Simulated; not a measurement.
# Mo2S4, HSE06: a self-consistent calculation at fixed positions

Program: an electronic-structure code (development build), plane waves with its own PAW datasets. The cell matches entry 1531960 of the Crystallography Open Database, at 1.023 times its volume per atom.

## Input

Lengths are in Å, energies in eV and positions fractional. Keys for the starting density, mixing and convergence are left out.

```yaml
crystal:
  lattice:
    - [3.19339397, 0.0, 0.0]
    - [-1.59669698, 2.76555576, 0.0]
    - [0.0, 0.0, 12.41886629]
  atoms:
    - { symbol: Mo, position: [0.3333, 0.6667, 0.25], spin: 2.0 }
    - { symbol: Mo, position: [0.6666, 0.3333, 0.75], spin: 2.0 }
    - { symbol: S, position: [0.3333, 0.6667, 0.623], spin: 0.0 }
    - { symbol: S, position: [0.6666, 0.3333, 0.123], spin: 0.0 }
    - { symbol: S, position: [0.3333, 0.6667, 0.877], spin: 0.0 }
    - { symbol: S, position: [0.6667, 0.3334, 0.377], spin: 0.0 }
kpoints:
  mp_grid: { grid: [4, 4, 1], shift: [0, 0, 0] }
magnetization:
  spin_polarized: true
scf:
  occupations: { method: cold, width: 0.2332 }
hamiltonian:
  pseudopotentials: { kind: paw }
  xc: hse06
basis:
  ecutwfc: 420
```

## Result

The hybrid ran on the mesh above. Its free energy and density were then corrected to a 6×6×2 mesh, by adding the change that a PBE run showed between the two meshes.

- Free energy: -13531.4985 eV per cell, -2255.2498 eV per atom (its zero depends on the PAW datasets)
- Valence electrons: 52
- k-points at the start of the run: 10
- Spin: collinear, with every site's spin moment under 0.01 μB

Electrons near each atom are the smooth valence density's integral over a sphere (radii in Å: Mo 1.40, S 1.32). The spheres may overlap, only waves up to 11 Å⁻¹ are summed, and the values aren't ionic charges.

| Atom | Electrons |
|---|---|
| Mo 1 | 12.82 |
| Mo 2 | 12.82 |
| S 3 | 5.45 |
| S 4 | 5.45 |
| S 5 | 5.45 |
| S 6 | 5.45 |

Long-wave Fourier components of the smooth valence density, as its integral over the cell times exp(-iG·r), in electrons:

| h k l | d, Å | Re | Im |
|---|---|---|---|
| 0 0 2 | 6.209 | -23.3 | 0.00 |
| 0 0 4 | 3.105 | 4.92 | 0.00 |
| 1 0 0 | 2.766 | -11.5 | 0.00 |
| 1 -1 0 | 2.766 | -11.5 | 0.00 |
| 0 1 0 | 2.766 | -11.5 | 0.00 |
| 1 0 1 | 2.699 | -6.60 | 0.00 |
| 1 0 -1 | 2.699 | 6.59 | 0.00 |
| 1 -1 1 | 2.699 | 6.60 | 0.00 |
| 1 -1 -1 | 2.699 | -6.60 | 0.00 |
| 0 1 1 | 2.699 | 6.60 | 0.00 |
| 0 1 -1 | 2.699 | -6.60 | 0.00 |
| 1 0 2 | 2.526 | 6.11 | 0.00 |
| 1 0 -2 | 2.526 | 6.11 | 0.00 |
| 1 -1 2 | 2.526 | 6.11 | 0.00 |

This state isn't known to be the ground state.
